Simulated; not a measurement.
# CdMgGe2O6, PBE: a self-consistent calculation at fixed positions

Program: an electronic-structure code (development build), plane waves with its own PAW datasets. The cell is a known structure type with other elements put in, then strained and with its atoms displaced. It was generated, and needn't be a real material.

## Input

Lengths are in Å, energies in eV and positions fractional. Keys for the starting density, mixing and convergence are left out.

```yaml
crystal:
  lattice:
    - [2.580501, 4.418254, 0.012574]
    - [-2.553771, 4.402821, 0.015054]
    - [-0.011618, -2.922949, 5.567891]
  atoms:
    - { symbol: Cd, position: [0.994603, 0.006978, 0.999061] }
    - { symbol: Mg, position: [0.510877, 0.489029, 0.500949] }
    - { symbol: Ge, position: [0.242811, 0.235253, 0.719322] }
    - { symbol: Ge, position: [0.776924, 0.74918, 0.26528] }
    - { symbol: O, position: [0.763886, 0.764232, 0.833792] }
    - { symbol: O, position: [0.314694, 0.766067, 0.845347] }
    - { symbol: O, position: [0.76335, 0.301441, 0.832125] }
    - { symbol: O, position: [0.229704, 0.235368, 0.159746] }
    - { symbol: O, position: [0.69021, 0.231063, 0.161142] }
    - { symbol: O, position: [0.23807, 0.679615, 0.165548] }
kpoints:
  mp_grid: { grid: [4, 4, 3], shift: [0.5, 0.0, 0.5] }
magnetization:
  spin_polarized: false
scf:
  occupations: { method: fermi_dirac }
  lower_state_search: "off"
hamiltonian:
  pseudopotentials: { kind: paw }
  xc: pbe
basis:
  ecutwfc: 420
```

## Result

- Free energy: -22155.3293 eV per cell, -2215.5329 eV per atom (its zero depends on the PAW datasets)
- Energy extrapolated to zero smearing: -22155.2867 eV per cell
- Valence electrons: 94
- k-points at the start of the run: 24
- Spin: not polarised

Electrons near each atom are the smooth valence density's integral over a sphere (radii in Å: Cd 1.40, Mg 1.40, Ge 1.40, O 0.95). The spheres may overlap, only waves up to 11 Å⁻¹ are summed, and the values aren't ionic charges.

| Atom | Electrons |
|---|---|
| Cd 1 | 21.05 |
| Mg 2 | 8.89 |
| Ge 3 | 12.19 |
| Ge 4 | 12.21 |
| O 5 | 5.60 |
| O 6 | 5.58 |
| O 7 | 5.64 |
| O 8 | 5.62 |
| O 9 | 5.61 |
| O 10 | 5.54 |

Long-wave Fourier components of the smooth valence density, as its integral over the cell times exp(-iG·r), in electrons:

| h k l | d, Å | Re | Im |
|---|---|---|---|
| 0 0 1 | 5.577 | 22.7 | 0.01 |
| 1 0 0 | 4.302 | 8.28 | 1.05 |
| 0 1 0 | 4.283 | 7.09 | -1.41 |
| 1 1 -1 | 4.258 | 5.64 | -0.25 |
| 1 0 -1 | 3.924 | 10.1 | 2.15 |
| 1 1 0 | 3.912 | 9.83 | 0.35 |
| 0 1 -1 | 3.905 | 9.75 | -0.61 |
| 1 0 1 | 3.051 | 29.5 | -0.73 |
| 0 1 1 | 3.046 | 30.4 | 2.04 |
| 1 1 -2 | 3.026 | 30.1 | -2.92 |
| 0 0 2 | 2.788 | -9.74 | -1.69 |
| 1 1 1 | 2.674 | 19.2 | 0.19 |
| 1 0 -2 | 2.671 | 16.6 | -0.30 |
| 0 1 -2 | 2.664 | 18.7 | -1.55 |

This state isn't known to be the ground state.
